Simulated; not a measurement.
# Zr7O16, r2SCAN: a self-consistent calculation at fixed positions

Program: an electronic-structure code (development build), plane waves with its own PAW datasets. The cell is a crystal's, with a point defect. It was generated, and needn't be a real material.

## Input

Lengths are in Å, energies in eV and positions fractional. Keys for the starting density, mixing and convergence are left out.

```yaml
crystal:
  lattice:
    - [0.0, 5.06848788, 5.06848788]
    - [5.06848788, 0.0, 5.06848788]
    - [5.06848788, 5.06848788, 0.0]
  atoms:
    - { symbol: Zr, position: [0.0, 0.0, 0.5] }
    - { symbol: Zr, position: [0.0, 0.5, 0.0] }
    - { symbol: Zr, position: [0.0, 0.5, 0.5] }
    - { symbol: Zr, position: [0.5, 0.0, 0.0] }
    - { symbol: Zr, position: [0.5, 0.0, 0.5] }
    - { symbol: Zr, position: [0.5, 0.5, 0.0] }
    - { symbol: Zr, position: [0.5, 0.5, 0.5] }
    - { symbol: O, position: [0.132414668, 0.132414668, 0.132414668], spin: 0.5 }
    - { symbol: O, position: [0.132414668, 0.132414668, 0.602755996], spin: 0.5 }
    - { symbol: O, position: [0.132414668, 0.602755996, 0.132414668], spin: 0.5 }
    - { symbol: O, position: [0.125, 0.625, 0.625] }
    - { symbol: O, position: [0.602755996, 0.132414668, 0.132414668], spin: 0.5 }
    - { symbol: O, position: [0.625, 0.125, 0.625] }
    - { symbol: O, position: [0.625, 0.625, 0.125] }
    - { symbol: O, position: [0.625, 0.625, 0.625] }
    - { symbol: O, position: [0.375, 0.375, 0.375] }
    - { symbol: O, position: [0.375, 0.375, 0.875] }
    - { symbol: O, position: [0.375, 0.875, 0.375] }
    - { symbol: O, position: [0.397244004, 0.867585332, 0.867585332], spin: 0.5 }
    - { symbol: O, position: [0.875, 0.375, 0.375] }
    - { symbol: O, position: [0.867585332, 0.397244004, 0.867585332], spin: 0.5 }
    - { symbol: O, position: [0.867585332, 0.867585332, 0.397244004], spin: 0.5 }
    - { symbol: O, position: [0.867585332, 0.867585332, 0.867585332], spin: 0.5 }
kpoints:
  mp_grid: { grid: [3, 3, 3], shift: [0.0, 0.0, 0.0] }
magnetization:
  spin_polarized: true
scf:
  occupations: { method: fermi_dirac }
hamiltonian:
  pseudopotentials: { kind: paw }
  xc: r2scan
basis:
  ecutwfc: 500
```

## Result

- Free energy: -38491.8286 eV per cell, -1673.5578 eV per atom (its zero depends on the PAW datasets)
- Energy extrapolated to zero smearing: -38491.6956 eV per cell
- Valence electrons: 180
- k-points at the start of the run: 4
- Spin: collinear
- Total spin moment of the cell: about 3.9 μB

Electrons near each atom are the smooth valence density's integral over a sphere (radii in Å: Zr 1.40, O 0.95). The spheres may overlap, only waves up to 11 Å⁻¹ are summed, and the values aren't ionic charges. The spin moments are the program's own, from other spheres that don't overlap.

| Atom | Electrons | Spin moment, μB |
|---|---|---|
| Zr 1 | 10.24 | -0.02 |
| Zr 2 | 10.24 | -0.02 |
| Zr 3 | 10.24 | -0.02 |
| Zr 4 | 10.24 | -0.02 |
| Zr 5 | 10.24 | -0.02 |
| Zr 6 | 10.24 | -0.02 |
| Zr 7 | 10.16 | 0.01 |
| O 8 | 5.69 | 0.39 |
| O 9 | 5.69 | 0.39 |
| O 10 | 5.69 | 0.39 |
| O 11 | 5.83 | 0.11 |
| O 12 | 5.69 | 0.39 |
| O 13 | 5.83 | 0.11 |
| O 14 | 5.83 | 0.11 |
| O 15 | 5.83 | 0.11 |
| O 16 | 5.83 | 0.11 |
| O 17 | 5.83 | 0.11 |
| O 18 | 5.83 | 0.11 |
| O 19 | 5.69 | 0.39 |
| O 20 | 5.83 | 0.11 |
| O 21 | 5.69 | 0.39 |
| O 22 | 5.69 | 0.39 |
| O 23 | 5.69 | 0.39 |

Long-wave Fourier components of the smooth valence density, as its integral over the cell times exp(-iG·r), in electrons:

| h k l | d, Å | Re | Im |
|---|---|---|---|
| 0 0 1 | 5.853 | -11.5 | 0.00 |
| 0 1 0 | 5.853 | -11.5 | 0.00 |
| 1 0 0 | 5.853 | -11.5 | 0.00 |
| 1 1 1 | 5.853 | -11.5 | 0.00 |
| 0 1 1 | 5.069 | -12.8 | 0.00 |
| 1 0 1 | 5.069 | -12.8 | 0.00 |
| 1 1 0 | 5.069 | -12.8 | 0.00 |
| 0 1 -1 | 3.584 | -6.53 | 0.00 |
| 1 0 -1 | 3.584 | -6.53 | 0.00 |
| 1 1 2 | 3.584 | -6.53 | 0.00 |
| 1 2 1 | 3.584 | -6.53 | 0.00 |
| 1 -1 0 | 3.584 | -6.53 | 0.00 |
| 2 1 1 | 3.584 | -6.53 | 0.00 |
| 0 1 2 | 3.056 | -6.08 | 0.00 |

This state isn't known to be the ground state.
